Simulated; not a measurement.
# TiVGe4, LDA: a self-consistent calculation at fixed positions

Program: an electronic-structure code (development build), plane waves with its own PAW datasets. The cell is a crystal's, with a point defect. It was generated, and needn't be a real material.

## Input

Lengths are in Å, energies in eV and positions fractional. Keys for the starting density, mixing and convergence are left out.

```yaml
crystal:
  lattice:
    - [-0.00189, 2.47231, 4.229476]
    - [-0.000817, -2.475259, 4.231202]
    - [4.363124, 2.472839, -0.002259]
  atoms:
    - { symbol: Ti, position: [0.964584, 0.990737, 0.035949] }
    - { symbol: V, position: [0.254517, 0.291766, 0.510281] }
    - { symbol: Ge, position: [0.670513, 0.346911, 0.647273] }
    - { symbol: Ge, position: [0.30464, 0.692052, 0.328209] }
    - { symbol: Ge, position: [0.632888, 0.91707, 0.796246] }
    - { symbol: Ge, position: [0.963208, 0.523884, 0.123566] }
kpoints:
  mp_grid: { grid: [5, 5, 4], shift: [0.5, 0.0, 0.0] }
magnetization:
  spin_polarized: false
scf:
  occupations: { method: methfessel_paxton, width: 0.0578 }
  lower_state_search: "off"
hamiltonian:
  pseudopotentials: { kind: paw }
  xc: lda
basis:
  ecutwfc: 420
```

## Result

- Free energy: -22174.8291 eV per cell, -3695.8048 eV per atom (its zero depends on the PAW datasets)
- Energy extrapolated to zero smearing: -22174.8289 eV per cell
- Valence electrons: 81
- k-points at the start of the run: 51
- Spin: not polarised

Electrons near each atom are the smooth valence density's integral over a sphere (radii in Å: Ti 1.40, V 1.40, Ge 1.40). The spheres may overlap, only waves up to 11 Å⁻¹ are summed, and the values aren't ionic charges.

| Atom | Electrons |
|---|---|
| Ti 1 | 11.26 |
| V 2 | 12.35 |
| Ge 3 | 13.26 |
| Ge 4 | 13.17 |
| Ge 5 | 13.24 |
| Ge 6 | 13.26 |

Long-wave Fourier components of the smooth valence density, as its integral over the cell times exp(-iG·r), in electrons:

| h k l | d, Å | Re | Im |
|---|---|---|---|
| 0 0 1 | 4.364 | -2.10 | 0.56 |
| 1 1 0 | 4.230 | -0.47 | 7.13 |
| 0 1 0 | 3.837 | -5.35 | -0.58 |
| 0 1 -1 | 3.837 | -1.21 | 0.26 |
| 1 0 0 | 3.836 | 2.59 | 2.11 |
| 1 0 1 | 3.834 | -2.74 | -2.52 |
| 1 1 -1 | 3.038 | -2.93 | 5.51 |
| 1 1 1 | 3.036 | -7.17 | -4.63 |
| 1 -1 1 | 2.474 | -0.93 | 7.05 |
| 1 0 -1 | 2.405 | 30.7 | 23.9 |
| 0 1 1 | 2.405 | 18.0 | 19.7 |
| 0 1 -2 | 2.405 | 15.2 | -24.3 |
| 1 0 2 | 2.403 | 24.4 | -20.7 |
| 1 2 -1 | 2.360 | -3.01 | 11.6 |

This state isn't known to be the ground state.
